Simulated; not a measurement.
# Mo2BrO4Lu, LDA: a self-consistent calculation at fixed positions

Program: an electronic-structure code (development build), plane waves with its own PAW datasets. The cell is a known structure type with other elements put in, at an estimated volume. It was generated, and needn't be a real material.

## Input

Lengths are in Å, energies in eV and positions fractional. Keys for the starting density, mixing and convergence are left out.

```yaml
crystal:
  lattice:
    - [3.453556, 0.0, 0.0]
    - [0.0, 3.453556, 0.0]
    - [0.0, 0.0, 8.514151]
  atoms:
    - { symbol: Mo, position: [0.5, 0.5, 0.7428], spin: 2, spin_axis: [0.0, 0.0, 1.0] }
    - { symbol: Mo, position: [0.5, 0.5, 0.2572], spin: -2, spin_axis: [0.0, 0.0, 1.0] }
    - { symbol: Br, position: [0.0, 0.0, 0.5] }
    - { symbol: O, position: [0.5, 0.0, 0.86] }
    - { symbol: O, position: [0.0, 0.5, 0.86] }
    - { symbol: O, position: [0.5, 0.0, 0.14] }
    - { symbol: O, position: [0.0, 0.5, 0.14] }
    - { symbol: Lu, position: [0.0, 0.0, 0.0] }
kpoints:
  mp_grid: { grid: [5, 5, 2], shift: [0.5, 0.5, 0.0] }
magnetization:
  noncollinear: true
  spin_orbit: false
scf:
  occupations: { method: cold, width: 0.0268 }
hamiltonian:
  pseudopotentials: { kind: paw }
  xc: lda
basis:
  ecutwfc: 420
```

## Result

- Free energy: -29095.3540 eV per cell, -3636.9193 eV per atom (its zero depends on the PAW datasets)
- Energy extrapolated to zero smearing: -29095.3541 eV per cell
- Valence electrons: 84
- k-points at the start of the run: 50 (the crystal's symmetry wasn't imposed)
- Spin: spinor wavefunctions
- Total spin moment of the cell: about (0.0, 0.0, -2.0) μB

Electrons near each atom are the smooth valence density's integral over a sphere (radii in Å: Mo 1.40, Br 1.40, O 0.95, Lu 1.40). The spheres may overlap, only waves up to 11 Å⁻¹ are summed, and the values aren't ionic charges. The spin moments are the program's own, under a smooth weight round each atom that overlaps its neighbours', so an atom can show some of a neighbour's spin and they needn't add up to the total.

| Atom | Electrons | Spin moment (x, y, z), μB |
|---|---|---|
| Mo 1 | 13.02 | 0.00, 0.00, -0.63 |
| Mo 2 | 13.02 | 0.00, 0.00, -0.65 |
| Br 3 | 6.02 | 0.00, 0.00, -0.02 |
| O 4 | 5.88 | 0.00, 0.00, -0.13 |
| O 5 | 5.88 | 0.00, 0.00, -0.13 |
| O 6 | 5.88 | 0.00, 0.00, -0.14 |
| O 7 | 5.88 | 0.00, 0.00, -0.14 |
| Lu 8 | 24.02 | 0.00, 0.00, -0.03 |

Long-wave Fourier components of the smooth valence density, as its integral over the cell times exp(-iG·r), in electrons:

| h k l | d, Å | Re | Im |
|---|---|---|---|
| 0 0 1 | 8.514 | 31.0 | 0.00 |
| 0 0 2 | 4.257 | 0.92 | 0.00 |
| 0 1 0 | 3.454 | 4.76 | 0.00 |
| 1 0 0 | 3.454 | 4.76 | 0.00 |
| 0 1 1 | 3.200 | 15.5 | 0.00 |
| 0 1 -1 | 3.200 | 15.5 | 0.00 |
| 1 0 1 | 3.200 | 15.5 | 0.00 |
| 1 0 -1 | 3.200 | 15.5 | 0.00 |
| 0 0 3 | 2.838 | 0.80 | 0.00 |
| 0 1 2 | 2.682 | 31.8 | 0.00 |
| 0 1 -2 | 2.682 | 31.8 | 0.00 |
| 1 0 2 | 2.682 | 31.8 | 0.00 |
| 1 0 -2 | 2.682 | 31.8 | 0.00 |
| 1 1 0 | 2.442 | 13.7 | 0.00 |

This state isn't known to be the ground state.
